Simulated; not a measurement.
# Rb4P6, a composed functional: a self-consistent calculation at fixed positions

Program: an electronic-structure code (development build), plane waves with its own PAW datasets. The cell is a slab in vacuum. It was generated, and needn't be a real material.

## Input

Lengths are in Å, energies in eV and positions fractional. Keys for the starting density, mixing and convergence are left out.

```yaml
crystal:
  lattice:
    - [8.633129, 0.0, 0.0]
    - [-0.015259, -9.879718, 0.0]
    - [0.0, 0.0, 19.85555782]
  atoms:
    - { symbol: Rb, position: [0.218833, 0.870126, 0.56938497] }
    - { symbol: Rb, position: [0.255813, 0.283789, 0.56875603] }
    - { symbol: Rb, position: [0.733852, 0.819037, 0.57190828] }
    - { symbol: Rb, position: [0.738461, 0.320758, 0.56855729] }
    - { symbol: P, position: [0.17608, 0.068287, 0.42809173] }
    - { symbol: P, position: [0.978905, 0.061563, 0.49022168] }
    - { symbol: P, position: [0.030623, 0.563831, 0.52075373] }
    - { symbol: P, position: [0.220871, 0.560752, 0.46202928] }
    - { symbol: P, position: [0.438188, 0.541803, 0.51066806] }
    - { symbol: P, position: [0.76673, 0.060826, 0.43602894] }
kpoints:
  mp_grid: { grid: [2, 2, 1], shift: [0.5, 0.5, 0.0] }
magnetization:
  spin_polarized: false
scf:
  occupations: { method: fermi_dirac, width: 0.1357 }
  lower_state_search: "off"
hamiltonian:
  pseudopotentials: { kind: paw }
  xc: { exchange: r2scan, correlation: pbe }
efield:
  axis: 3
  dipole_correction: true
basis:
  ecutwfc: 500
```

## Result

- Free energy: -17663.1043 eV per cell, -1766.3104 eV per atom (its zero depends on the PAW datasets)
- Energy extrapolated to zero smearing: -17662.7718 eV per cell
- Valence electrons: 66
- k-points at the start of the run: 2
- Spin: not polarised

Electrons near each atom are the smooth valence density's integral over a sphere (radii in Å: Rb 1.40, P 1.39). The spheres may overlap, only waves up to 11 Å⁻¹ are summed, and the values aren't ionic charges.

| Atom | Electrons |
|---|---|
| Rb 1 | 7.47 |
| Rb 2 | 7.48 |
| Rb 3 | 7.45 |
| Rb 4 | 7.45 |
| P 5 | 4.33 |
| P 6 | 4.76 |
| P 7 | 4.56 |
| P 8 | 4.72 |
| P 9 | 4.42 |
| P 10 | 4.29 |

Long-wave Fourier components of the smooth valence density, as its integral over the cell times exp(-iG·r), in electrons:

| h k l | d, Å | Re | Im |
|---|---|---|---|
| 0 0 1 | 19.856 | -60.2 | 9.84 |
| 0 0 2 | 9.928 | 44.9 | -16.9 |
| 0 1 0 | 9.880 | 3.24 | -2.58 |
| 0 1 1 | 8.845 | -3.19 | 0.05 |
| 0 1 -1 | 8.845 | -1.38 | 4.31 |
| 1 0 0 | 8.633 | 7.93 | -5.91 |
| 1 0 1 | 7.917 | -8.23 | 4.40 |
| 1 0 -1 | 7.917 | -6.69 | 6.83 |
| 0 1 2 | 7.003 | 1.29 | 2.45 |
| 0 1 -2 | 7.003 | -1.61 | -4.75 |
| 0 0 3 | 6.619 | -25.2 | 19.6 |
| 1 0 2 | 6.514 | 7.48 | -2.81 |
| 1 0 -2 | 6.514 | 4.90 | -6.83 |
| 1 -1 0 | 6.506 | 5.61 | 4.06 |

This state isn't known to be the ground state.
